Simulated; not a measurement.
# O4Ag2In2, BLYP: a self-consistent calculation at fixed positions

Program: an electronic-structure code (development build), plane waves with its own PAW datasets. The cell is a known structure type with other elements put in, then strained and with its atoms displaced. It was generated, and needn't be a real material.

## Input

Lengths are in Å, energies in eV and positions fractional. Keys for the starting density, mixing and convergence are left out.

```yaml
crystal:
  lattice:
    - [-0.056821, 5.165575, 0.079038]
    - [5.276573, -0.056821, 0.008317]
    - [2.60193, 2.478868, -5.050875]
  atoms:
    - { symbol: O, position: [0.393317, 0.35694, 0.733342] }
    - { symbol: O, position: [0.582251, 0.124511, 0.253469] }
    - { symbol: O, position: [0.867136, 0.869598, 0.749704] }
    - { symbol: O, position: [0.134662, 0.621841, 0.249485] }
    - { symbol: Ag, position: [0.986067, 0.996855, 0.000509] }
    - { symbol: Ag, position: [0.718695, 0.243725, 0.512323] }
    - { symbol: In, position: [0.521909, 0.505068, 0.991425] }
    - { symbol: In, position: [0.253032, 0.730722, 0.508477] }
kpoints:
  mp_grid: { grid: [4, 4, 4], shift: [0.5, 0.5, 0.0] }
magnetization:
  spin_polarized: false
scf:
  occupations: { method: fermi_dirac }
  lower_state_search: "off"
hamiltonian:
  pseudopotentials: { kind: paw }
  xc: blyp
basis:
  ecutwfc: 420
```

## Result

- Free energy: -28712.6996 eV per cell, -3589.0875 eV per atom (its zero depends on the PAW datasets)
- Energy extrapolated to zero smearing: -28712.6699 eV per cell
- Valence electrons: 88
- k-points at the start of the run: 32
- Spin: not polarised

Electrons near each atom are the smooth valence density's integral over a sphere (radii in Å: O 0.95, Ag 1.40, In 1.40). The spheres may overlap, only waves up to 11 Å⁻¹ are summed, and the values aren't ionic charges.

| Atom | Electrons |
|---|---|
| O 1 | 5.58 |
| O 2 | 5.58 |
| O 3 | 5.56 |
| O 4 | 5.53 |
| Ag 5 | 17.99 |
| Ag 6 | 18.13 |
| In 7 | 11.40 |
| In 8 | 11.37 |

Long-wave Fourier components of the smooth valence density, as the integral over the cell of the density times exp(-iG·r), in electrons:

| h k l | d, Å | Re | Im |
|---|---|---|---|
| 0 0 1 | 5.093 | -0.63 | 2.23 |
| 0 1 0 | 4.691 | 5.64 | -5.70 |
| 0 1 1 | 4.678 | 7.66 | 6.92 |
| 1 0 0 | 4.662 | 0.97 | 7.60 |
| 1 0 1 | 4.550 | 6.94 | -2.87 |
| 1 -1 0 | 3.731 | 0.23 | -2.95 |
| 1 1 1 | 3.650 | 0.01 | -2.07 |
| 1 -1 -1 | 3.038 | 39.7 | -15.7 |
| 1 1 0 | 3.001 | 38.3 | 21.7 |
| 1 -1 1 | 2.982 | 39.7 | 17.8 |
| 1 1 2 | 2.934 | 41.7 | -15.7 |
| 1 0 -1 | 2.877 | 10.3 | -2.32 |
| 0 1 -1 | 2.860 | 5.01 | 6.08 |
| 0 1 2 | 2.850 | 2.79 | -4.47 |

This state isn't known to be the ground state.
